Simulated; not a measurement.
# Ni3Se2GaPb, r2SCAN: a self-consistent calculation at fixed positions

Program: an electronic-structure code (development build), plane waves with its own PAW datasets. The cell is a crystal's, with a point defect. It was generated, and needn't be a real material.

## Input

Lengths are in Å, energies in eV and positions fractional. Keys for the starting density, mixing and convergence are left out.

```yaml
crystal:
  lattice:
    - [2.718506, 4.311336, -0.089899]
    - [-2.886593, 4.408381, -0.018967]
    - [-0.004109, -2.959861, 4.66315]
  atoms:
    - { symbol: Ni, position: [0.970539, 0.974367, 0.49264] }
    - { symbol: Ni, position: [0.476509, 0.045607, 0.525154] }
    - { symbol: Ni, position: [0.902513, 0.545247, 0.492044] }
    - { symbol: Se, position: [0.23091, 0.290144, 0.770571] }
    - { symbol: Se, position: [0.735379, 0.723261, 0.163342] }
    - { symbol: Ga, position: [0.48608, 0.5421, 0.518952] }
    - { symbol: Pb, position: [0.969869, 0.996459, 0.97174] }
kpoints:
  mp_grid: { grid: [4, 4, 4], shift: [0.0, 0.5, 0.5] }
magnetization:
  spin_polarized: false
scf:
  occupations: { method: fermi_dirac }
  lower_state_search: "off"
hamiltonian:
  pseudopotentials: { kind: paw }
  xc: r2scan
total_charge: -1
basis:
  ecutwfc: 500
```

## Result

- Free energy: -44187.3926 eV per cell, -6312.4847 eV per atom (its zero depends on the PAW datasets)
- Energy extrapolated to zero smearing: -44187.3458 eV per cell
- Valence electrons: 114
- k-points at the start of the run: 32
- Spin: not polarised

Electrons near each atom are the smooth valence density's integral over a sphere (radii in Å: Ni 1.38, Se 1.40, Ga 1.40, Pb 1.40). The spheres may overlap, only waves up to 11 Å⁻¹ are summed, and the values aren't ionic charges.

| Atom | Electrons |
|---|---|
| Ni 1 | 18.96 |
| Ni 2 | 18.56 |
| Ni 3 | 18.64 |
| Se 4 | 16.15 |
| Se 5 | 16.14 |
| Ga 6 | 12.12 |
| Pb 7 | 12.21 |

Long-wave Fourier components of the smooth valence density, as its integral over the cell times exp(-iG·r), in electrons:

| h k l | d, Å | Re | Im |
|---|---|---|---|
| 0 0 1 | 4.625 | -39.3 | 5.94 |
| 0 1 0 | 4.543 | 9.90 | 5.78 |
| 1 0 0 | 4.350 | 12.3 | 10.6 |
| 1 1 -1 | 4.186 | 11.3 | 1.46 |
| 0 1 -1 | 3.927 | -20.5 | -1.60 |
| 1 0 -1 | 3.917 | -17.4 | -1.05 |
| 1 1 0 | 3.649 | -20.0 | 0.92 |
| 0 1 1 | 2.822 | 20.6 | 0.94 |
| 1 -1 0 | 2.800 | 28.1 | -8.55 |
| 1 1 -2 | 2.747 | 19.5 | -8.81 |
| 1 0 1 | 2.731 | 23.4 | -3.11 |
| 1 2 -1 | 2.618 | 21.9 | -15.0 |
| 2 1 -1 | 2.540 | 17.8 | 2.64 |
| 1 -1 -1 | 2.424 | 14.6 | 12.0 |

This state isn't known to be the ground state.
